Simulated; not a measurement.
# Pb, r2SCAN: a self-consistent calculation at fixed positions

Program: an electronic-structure code (development build), plane waves with its own PAW datasets. The system is an isolated atom, molecule or cluster in a periodic box.

## Input

Lengths are in Å, energies in eV and positions fractional. Keys for the starting density, mixing and convergence are left out.

```yaml
crystal:
  lattice:
    - [9.217035, 0.0, 0.0]
    - [0.0, 11.658172, 0.0]
    - [0.0, 0.0, 9.428778]
  atoms:
    - { symbol: Pb, position: [0.295973, 0.652436, 0.737609] }
kpoints:
  mp_grid: { grid: [1, 1, 1], shift: [0.0, 0.0, 0.0] }
magnetization:
  spin_polarized: false
scf:
  occupations: { method: fermi_dirac }
  lower_state_search: "off"
hamiltonian:
  pseudopotentials: { kind: paw }
  xc: r2scan
basis:
  ecutwfc: 500
```

## Result

- Free energy: -11917.3091 eV per cell, -11917.3091 eV per atom (its zero depends on the PAW datasets)
- Energy extrapolated to zero smearing: -11917.1183 eV per cell
- Valence electrons: 14
- k-points at the start of the run: 1
- Spin: not polarised

Electrons near each atom are the smooth valence density's integral over a sphere (radii in Å: Pb 1.40). The spheres may overlap, only waves up to 11 Å⁻¹ are summed, and the values aren't ionic charges.

| Atom | Electrons |
|---|---|
| Pb 1 | 11.84 |

Long-wave Fourier components of the smooth valence density, as its integral over the cell times exp(-iG·r), in electrons:

| h k l | d, Å | Re | Im |
|---|---|---|---|
| 0 1 0 | 11.658 | -7.63 | 10.8 |
| 0 0 1 | 9.429 | -1.00 | 12.9 |
| 1 0 0 | 9.217 | -3.67 | -12.3 |
| 0 1 1 | 7.331 | -9.47 | -7.83 |
| 0 1 -1 | 7.331 | 10.6 | 6.26 |
| 1 1 0 | 7.230 | 11.6 | 3.90 |
| 1 -1 0 | 7.230 | -7.59 | 9.61 |
| 1 0 1 | 6.591 | 11.7 | -2.50 |
| 1 0 -1 | 6.591 | -11.2 | 4.28 |
| 0 2 0 | 5.829 | -3.87 | -10.8 |
| 1 1 1 | 5.738 | -4.46 | 10.5 |
| 1 1 -1 | 5.738 | 2.78 | -11.1 |
| 1 -1 1 | 5.738 | -8.37 | -7.75 |
| 1 -1 -1 | 5.738 | 9.47 | 6.35 |

This state isn't known to be the ground state.
